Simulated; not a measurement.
# N2S2Pr2Cu2, PBE +U: a self-consistent calculation at fixed positions

Program: an electronic-structure code (development build), plane waves with its own PAW datasets. The cell is a known structure type with other elements put in, then strained and with its atoms displaced. It was generated, and needn't be a real material.

## Input

Lengths are in Å, energies in eV and positions fractional. Keys for the starting density, mixing and convergence are left out.

```yaml
crystal:
  lattice:
    - [4.035945, -0.028089, 0.067042]
    - [-0.028089, 3.995775, -0.043872]
    - [0.143539, -0.093932, 8.529391]
  atoms:
    - { symbol: "N", position: [0.740617, 0.246093, 0.000336] }
    - { symbol: "N", position: [0.243966, 0.7743, 0.998336] }
    - { symbol: S, position: [0.264434, 0.266663, 0.664865] }
    - { symbol: S, position: [0.748862, 0.758728, 0.340862] }
    - { symbol: Pr, position: [0.244203, 0.255087, 0.149595], spin: 2.0 }
    - { symbol: Pr, position: [0.759192, 0.741186, 0.854771], spin: 2.0 }
    - { symbol: Cu, position: [0.776835, 0.260412, 0.497242], spin: 1.0 }
    - { symbol: Cu, position: [0.233452, 0.737454, 0.506537], spin: 1.0 }
kpoints:
  mp_grid: { grid: [5, 5, 2], shift: [0.5, 0.5, 0.5] }
magnetization:
  spin_polarized: true
scf:
  occupations: { method: fermi_dirac }
hamiltonian:
  pseudopotentials: { kind: paw }
  xc: pbe
  hubbard:
    projectors: all-electron-ortho-atomic
    sites:
      - { species: Cu, l: d, u_eff: 2.98 }
      - { species: Pr, l: f, u_eff: 2.03 }
basis:
  ecutwfc: 420
```

## Result

- Free energy: -29696.6754 eV per cell, -3712.0844 eV per atom (its zero depends on the PAW datasets)
- Energy extrapolated to zero smearing: -29696.6082 eV per cell
- Valence electrons: 86
- k-points at the start of the run: 25
- Spin: collinear
- Total spin moment of the cell: about 2.5 μB

Electrons near each atom are the smooth valence density's integral over a sphere (radii in Å: N 1.02, S 1.32, Pr 1.40, Cu 1.40). The spheres may overlap, only waves up to 11 Å⁻¹ are summed, and the values aren't ionic charges. The spin moments are the program's own, from other spheres that don't overlap.

| Atom | Electrons | Spin moment, μB |
|---|---|---|
| N 1 | 4.76 | -0.38 |
| N 2 | 4.76 | -0.38 |
| S 3 | 5.36 | -0.03 |
| S 4 | 5.37 | -0.03 |
| Pr 5 | 10.48 | 1.61 |
| Pr 6 | 10.50 | 1.58 |
| Cu 7 | 18.55 | -0.02 |
| Cu 8 | 18.56 | -0.02 |

Long-wave Fourier components of the smooth valence density, as its integral over the cell times exp(-iG·r), in electrons:

| h k l | d, Å | Re | Im |
|---|---|---|---|
| 0 0 1 | 8.524 | -18.8 | 0.39 |
| 0 0 2 | 4.262 | 33.3 | -0.46 |
| 1 0 0 | 4.034 | 4.70 | -0.14 |
| 0 1 0 | 3.995 | -2.48 | -0.05 |
| 1 0 1 | 3.694 | -8.25 | 0.04 |
| 0 1 -1 | 3.648 | 9.02 | 0.66 |
| 1 0 -1 | 3.600 | 0.55 | 0.28 |
| 0 1 1 | 3.588 | -3.58 | -0.61 |
| 1 0 2 | 2.980 | -13.0 | 0.64 |
| 0 1 -2 | 2.947 | 12.1 | 0.06 |
| 0 1 2 | 2.884 | -14.1 | 0.62 |
| 1 0 -2 | 2.882 | 19.8 | 0.09 |
| 1 -1 0 | 2.858 | -19.9 | 0.32 |
| 0 0 3 | 2.841 | -26.7 | 1.23 |

This state isn't known to be the ground state. An open f shell has many self-consistent states, and a run often ends in a higher one.
